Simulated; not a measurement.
# Rb4Sr4O2, PBE: a self-consistent calculation at fixed positions

Program: an electronic-structure code (development build), plane waves with its own PAW datasets. The cell is a known structure type with other elements put in, then strained and with its atoms displaced. It was generated, and needn't be a real material.

## Input

Lengths are in Å, energies in eV and positions fractional. Keys for the starting density, mixing and convergence are left out.

```yaml
crystal:
  lattice:
    - [-0.007174, 0.048227, 6.277007]
    - [7.138824, -0.021932, -0.008213]
    - [3.553833, 6.315773, -3.094362]
  atoms:
    - { symbol: Rb, position: [0.848669, 0.294575, 0.698767] }
    - { symbol: Rb, position: [0.146459, 0.700178, 0.301747] }
    - { symbol: Rb, position: [0.652622, 0.001339, 0.30307] }
    - { symbol: Rb, position: [0.354489, 0.999655, 0.705284] }
    - { symbol: Sr, position: [0.587048, 0.583023, 0.184858] }
    - { symbol: Sr, position: [0.408727, 0.417217, 0.819401] }
    - { symbol: Sr, position: [0.902849, 0.760277, 0.816056] }
    - { symbol: Sr, position: [0.091454, 0.237784, 0.183639] }
    - { symbol: O, position: [0.245873, 0.504563, 0.996846] }
    - { symbol: O, position: [0.75163, 0.503864, 0.999519] }
kpoints:
  mp_grid: { grid: [3, 3, 3], shift: [0.0, 0.5, 0.0] }
magnetization:
  spin_polarized: false
scf:
  occupations: { method: fermi_dirac }
  lower_state_search: "off"
hamiltonian:
  pseudopotentials: { kind: paw }
  xc: pbe
basis:
  ecutwfc: 420
```

## Result

- Free energy: -28379.1290 eV per cell, -2837.9129 eV per atom (its zero depends on the PAW datasets)
- Energy extrapolated to zero smearing: -28378.9913 eV per cell
- Valence electrons: 88
- k-points at the start of the run: 14
- Spin: not polarised

Electrons near each atom are the smooth valence density's integral over a sphere (radii in Å: Rb 1.40, Sr 1.40, O 0.95). The spheres may overlap, only waves up to 11 Å⁻¹ are summed, and the values aren't ionic charges.

| Atom | Electrons |
|---|---|
| Rb 1 | 7.55 |
| Rb 2 | 7.54 |
| Rb 3 | 7.55 |
| Rb 4 | 7.55 |
| Sr 5 | 8.23 |
| Sr 6 | 8.23 |
| Sr 7 | 8.27 |
| Sr 8 | 8.23 |
| O 9 | 5.69 |
| O 10 | 5.69 |

Long-wave Fourier components of the smooth valence density, as its integral over the cell times exp(-iG·r), in electrons:

| h k l | d, Å | Re | Im |
|---|---|---|---|
| 0 0 1 | 6.350 | 15.5 | 0.17 |
| 0 1 0 | 6.239 | -13.9 | 0.21 |
| 0 1 1 | 6.207 | -13.9 | 0.39 |
| 1 0 0 | 5.661 | -0.05 | 0.36 |
| 1 0 -1 | 5.593 | 0.15 | -0.02 |
| 1 -1 -1 | 4.719 | -0.13 | 0.04 |
| 1 1 0 | 4.708 | -0.47 | 0.34 |
| 1 -1 0 | 3.816 | 2.50 | 0.37 |
| 1 1 1 | 3.796 | -3.03 | -0.61 |
| 1 1 -1 | 3.769 | 2.22 | 0.13 |
| 1 -1 -2 | 3.760 | -3.23 | -0.07 |
| 0 1 -1 | 3.651 | -19.6 | 0.11 |
| 0 1 2 | 3.632 | -19.7 | 0.06 |
| 0 2 1 | 3.569 | -7.56 | -0.39 |

This state isn't known to be the ground state.
